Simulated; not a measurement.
# Zn12Sc, BLYP: a self-consistent calculation at fixed positions

Program: an electronic-structure code (development build), plane waves with its own PAW datasets. The cell is strained, with displaced atoms. It was generated, and needn't be a real material.

## Input

Lengths are in Å, energies in eV and positions fractional. Keys for the starting density, mixing and convergence are left out.

```yaml
crystal:
  lattice:
    - [0.01055, -0.041895, 5.185515]
    - [4.301024, -4.48558, 2.637724]
    - [4.292598, 4.487703, -2.619632]
  atoms:
    - { symbol: Zn, position: [0.504753, 0.977042, 0.480852] }
    - { symbol: Zn, position: [0.507591, 0.526541, 0.006842] }
    - { symbol: Zn, position: [0.972087, 0.989335, 0.476644] }
    - { symbol: Zn, position: [0.979062, 0.502724, 0.99853] }
    - { symbol: Sc, position: [0.977105, 0.986093, 0.013112] }
    - { symbol: Zn, position: [0.051515, 0.320784, 0.387543] }
    - { symbol: Zn, position: [0.341245, 0.659884, 0.39136] }
    - { symbol: Zn, position: [0.00144, 0.640506, 0.666301] }
    - { symbol: Zn, position: [0.61378, 0.362246, 0.622518] }
    - { symbol: Zn, position: [0.482887, 0.78561, 0.766025] }
    - { symbol: Zn, position: [0.261344, 0.208444, 0.77022] }
    - { symbol: Zn, position: [0.514321, 0.213002, 0.204913] }
    - { symbol: Zn, position: [0.743464, 0.76306, 0.212776] }
kpoints:
  mp_grid: { grid: [4, 3, 3], shift: [0.0, 0.5, 0.5] }
magnetization:
  spin_polarized: false
scf:
  occupations: { method: fermi_dirac }
  lower_state_search: "off"
hamiltonian:
  pseudopotentials: { kind: paw }
  xc: blyp
basis:
  ecutwfc: 420
```

## Result

- Free energy: -42082.7647 eV per cell, -3237.1357 eV per atom (its zero depends on the PAW datasets)
- Energy extrapolated to zero smearing: -42082.7059 eV per cell
- Valence electrons: 155
- k-points at the start of the run: 19
- Spin: not polarised

Electrons near each atom are the smooth valence density's integral over a sphere (radii in Å: Zn 1.40, Sc 1.40). The spheres may overlap, only waves up to 11 Å⁻¹ are summed, and the values aren't ionic charges.

| Atom | Electrons |
|---|---|
| Zn 1 | 11.59 |
| Zn 2 | 11.48 |
| Zn 3 | 11.67 |
| Zn 4 | 11.52 |
| Sc 5 | 9.41 |
| Zn 6 | 11.37 |
| Zn 7 | 11.50 |
| Zn 8 | 11.34 |
| Zn 9 | 11.32 |
| Zn 10 | 11.54 |
| Zn 11 | 11.40 |
| Zn 12 | 11.37 |
| Zn 13 | 11.62 |

Long-wave Fourier components of the smooth valence density, as its integral over the cell times exp(-iG·r), in electrons:

| h k l | d, Å | Re | Im |
|---|---|---|---|
| 0 0 1 | 6.194 | -12.4 | -0.41 |
| 0 1 0 | 6.191 | -6.51 | 4.95 |
| 1 1 -1 | 4.516 | -12.0 | 1.14 |
| 0 1 -1 | 4.465 | -13.5 | 6.81 |
| 1 0 0 | 4.453 | -6.66 | -0.25 |
| 1 1 0 | 4.448 | -8.17 | 0.40 |
| 1 0 -1 | 4.431 | -8.49 | 6.81 |
| 0 1 1 | 4.297 | -15.9 | -3.32 |
| 1 2 -1 | 3.173 | 6.75 | 5.51 |
| 1 1 -2 | 3.168 | 7.61 | -1.50 |
| 1 0 1 | 3.130 | 9.59 | 5.22 |
| 1 -1 0 | 3.123 | 7.50 | 1.92 |
| 1 2 0 | 3.118 | 4.05 | 5.67 |
| 1 0 -2 | 3.108 | -3.32 | -2.29 |

This state isn't known to be the ground state.
